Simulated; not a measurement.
# Tb4Cl4O8H8, PBE: a self-consistent calculation at fixed positions

Program: an electronic-structure code (development build), plane waves with its own PAW datasets. The cell is a slab in vacuum. It was generated, and needn't be a real material.

## Input

Lengths are in Å, energies in eV and positions fractional. Keys for the starting density, mixing and convergence are left out.

```yaml
crystal:
  lattice:
    - [7.681292, 0.0, 0.0]
    - [-0.217713, -7.165089, 0.0]
    - [0.0, 0.0, 19.571922]
  atoms:
    - { symbol: Tb, position: [0.960566, 0.114662, 0.091349], spin: 6.0 }
    - { symbol: Tb, position: [0.706502, 0.828238, 0.222388], spin: 6.0 }
    - { symbol: Tb, position: [0.78678, 0.612747, 0.038155], spin: 6.0 }
    - { symbol: Tb, position: [0.526286, 0.3144, 0.174557], spin: 6.0 }
    - { symbol: Cl, position: [0.319041, 0.118198, 0.056972] }
    - { symbol: Cl, position: [0.091038, 0.829039, 0.190636] }
    - { symbol: Cl, position: [0.419797, 0.585912, 0.077082] }
    - { symbol: Cl, position: [0.16274, 0.297183, 0.209956] }
    - { symbol: O, position: [0.733137, 0.887246, 0.100509] }
    - { symbol: O, position: [0.47896, 0.573362, 0.230964] }
    - { symbol: O, position: [0.018485, 0.828341, 0.03466] }
    - { symbol: O, position: [0.773061, 0.545132, 0.166248] }
    - { symbol: H, position: [0.620571, 0.930895, 0.08238] }
    - { symbol: H, position: [0.369689, 0.63752, 0.212564] }
    - { symbol: H, position: [0.130645, 0.788228, 0.043457] }
    - { symbol: H, position: [0.87224, 0.489724, 0.175965] }
    - { symbol: O, position: [0.035003, 0.439267, 0.065867] }
    - { symbol: O, position: [0.797693, 0.149144, 0.197542] }
    - { symbol: O, position: [0.703016, 0.284673, 0.067449] }
    - { symbol: O, position: [0.437261, 0.989902, 0.199439] }
    - { symbol: H, position: [0.103344, 0.482051, 0.102413] }
    - { symbol: H, position: [0.862402, 0.200206, 0.230405] }
    - { symbol: H, position: [0.62974, 0.218566, 0.032282] }
    - { symbol: H, position: [0.387789, 0.938095, 0.162743] }
kpoints:
  mp_grid: { grid: [3, 3, 1], shift: [0.5, 0.5, 0.0] }
magnetization:
  spin_polarized: true
scf:
  occupations: { method: fermi_dirac, width: 0.0569 }
hamiltonian:
  pseudopotentials: { kind: paw }
  xc: pbe
basis:
  ecutwfc: 420
```

## Result

- Free energy: -48781.7067 eV per cell, -2032.5711 eV per atom (its zero depends on the PAW datasets)
- Energy extrapolated to zero smearing: -48781.6542 eV per cell
- Valence electrons: 160
- k-points at the start of the run: 5
- Spin: collinear
- Total spin moment of the cell: about 24.0 μB

Electrons near each atom are the smooth valence density's integral over a sphere (radii in Å: Tb 1.40, Cl 1.28, O 0.95, H 0.66). The spheres may overlap, only waves up to 11 Å⁻¹ are summed, and the values aren't ionic charges. The spin moments are the program's own, from other spheres that don't overlap.

| Atom | Electrons | Spin moment, μB |
|---|---|---|
| Tb 1 | 16.59 | 5.90 |
| Tb 2 | 16.60 | 5.75 |
| Tb 3 | 16.64 | 5.76 |
| Tb 4 | 16.61 | 5.87 |
| Cl 5 | 6.21 | 0.01 |
| Cl 6 | 6.19 | 0.01 |
| Cl 7 | 6.22 | 0.01 |
| Cl 8 | 6.21 | 0.01 |
| O 9 | 5.85 | 0.00 |
| O 10 | 5.78 | 0.01 |
| O 11 | 5.86 | 0.01 |
| O 12 | 5.92 | 0.00 |
| H 13 | 0.98 | 0.00 |
| H 14 | 0.88 | 0.00 |
| H 15 | 1.14 | 0.00 |
| H 16 | 1.28 | 0.00 |
| O 17 | 5.85 | 0.01 |
| O 18 | 5.94 | 0.00 |
| O 19 | 5.81 | 0.00 |
| O 20 | 5.88 | 0.01 |
| H 21 | 1.14 | 0.00 |
| H 22 | 1.30 | 0.00 |
| H 23 | 0.98 | 0.00 |
| H 24 | 1.29 | 0.00 |

Long-wave Fourier components of the smooth valence density, as its integral over the cell times exp(-iG·r), in electrons:

| h k l | d, Å | Re | Im |
|---|---|---|---|
| 0 0 1 | 19.572 | 96.4 | -106 |
| 0 0 2 | 9.786 | -9.35 | -98.0 |
| 1 0 0 | 7.678 | 0.08 | 39.3 |
| 0 1 0 | 7.165 | 0.44 | -1.06 |
| 1 0 1 | 7.147 | 36.6 | 35.0 |
| 1 0 -1 | 7.147 | -13.1 | 13.7 |
| 0 1 1 | 6.728 | -6.13 | -7.28 |
| 0 1 -1 | 6.728 | -0.24 | 1.85 |
| 0 0 3 | 6.524 | -33.4 | -24.2 |
| 1 0 2 | 6.040 | 50.1 | -2.65 |
| 1 0 -2 | 6.040 | 4.15 | 2.21 |
| 0 1 2 | 5.781 | -20.0 | -1.48 |
| 0 1 -2 | 5.781 | 2.40 | 3.14 |
| 1 -1 0 | 5.320 | 27.6 | -6.47 |

This state isn't known to be the ground state. An open f shell has many self-consistent states, and a run often ends in a higher one.
